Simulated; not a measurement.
# Ta2Fe2Bi6, r2SCANh: a self-consistent calculation at fixed positions

Program: an electronic-structure code (development build), plane waves with its own PAW datasets. The cell is a known structure type with other elements put in, at an estimated volume. It was generated, and needn't be a real material.

## Input

Lengths are in Å, energies in eV and positions fractional. Keys for the starting density, mixing and convergence are left out.

```yaml
crystal:
  lattice:
    - [3.459456, 5.991952, 0.0]
    - [-3.459456, 5.991952, 0.0]
    - [0.0, -3.99463, 6.184829]
  atoms:
    - { symbol: Ta, position: [0.2105, 0.2105, 0.6315] }
    - { symbol: Ta, position: [0.7105, 0.7105, 0.1315] }
    - { symbol: Fe, position: [0.0, 0.0, 0.0] }
    - { symbol: Fe, position: [0.5, 0.5, 0.5] }
    - { symbol: Bi, position: [0.1205, 0.3997, 0.3135] }
    - { symbol: Bi, position: [0.7933, 0.1205, 0.3135] }
    - { symbol: Bi, position: [0.3997, 0.7933, 0.3135] }
    - { symbol: Bi, position: [0.2933, 0.8997, 0.8135] }
    - { symbol: Bi, position: [0.8997, 0.6205, 0.8135] }
    - { symbol: Bi, position: [0.6205, 0.2933, 0.8135] }
kpoints:
  mp_grid: { grid: [2, 2, 2], shift: [0, 0, 0] }
magnetization:
  spin_polarized: false
scf:
  occupations: { method: fermi_dirac }
hamiltonian:
  pseudopotentials: { kind: paw }
  xc: r2scanh
basis:
  ecutwfc: 500
```

## Result

The hybrid ran on the mesh above. Its free energy and density were then corrected to a 3×3×3 mesh, by adding the change that an r2SCAN run showed between the two meshes.

- Free energy: -103304.8860 eV per cell, -10330.4886 eV per atom (its zero depends on the PAW datasets)
- Valence electrons: 148
- k-points at the start of the run: 4
- Spin: not polarised

Electrons near each atom are the smooth valence density's integral over a sphere (radii in Å: Ta 1.40, Fe 1.40, Bi 1.40). The spheres may overlap, only waves up to 11 Å⁻¹ are summed, and the values aren't ionic charges.

| Atom | Electrons |
|---|---|
| Ta 1 | 11.13 |
| Ta 2 | 11.13 |
| Fe 3 | 15.63 |
| Fe 4 | 15.63 |
| Bi 5 | 13.02 |
| Bi 6 | 13.02 |
| Bi 7 | 13.02 |
| Bi 8 | 13.02 |
| Bi 9 | 13.02 |
| Bi 10 | 13.02 |

Long-wave Fourier components of the smooth valence density, as its integral over the cell times exp(-iG·r), in electrons:

| h k l | d, Å | Re | Im |
|---|---|---|---|
| 0 1 -1 | 5.033 | 15.8 | 16.1 |
| 1 0 -1 | 5.033 | 15.8 | 16.1 |
| 1 1 0 | 5.033 | 15.8 | -16.1 |
| 0 1 1 | 3.668 | 27.1 | 12.5 |
| 1 0 1 | 3.668 | 27.1 | 12.5 |
| 1 1 -2 | 3.668 | 27.1 | -12.5 |
| 1 2 -1 | 3.459 | 13.8 | 0.00 |
| 1 -1 0 | 3.459 | 13.8 | 0.00 |
| 2 1 -1 | 3.459 | 13.8 | 0.00 |
| 0 0 2 | 3.092 | -11.9 | 21.9 |
| 1 2 0 | 3.019 | 36.5 | -15.3 |
| 2 1 0 | 3.019 | -36.5 | 15.3 |
| 1 2 -2 | 3.019 | -36.5 | -15.3 |
| 1 -1 1 | 3.019 | 36.5 | -15.3 |

This state isn't known to be the ground state.
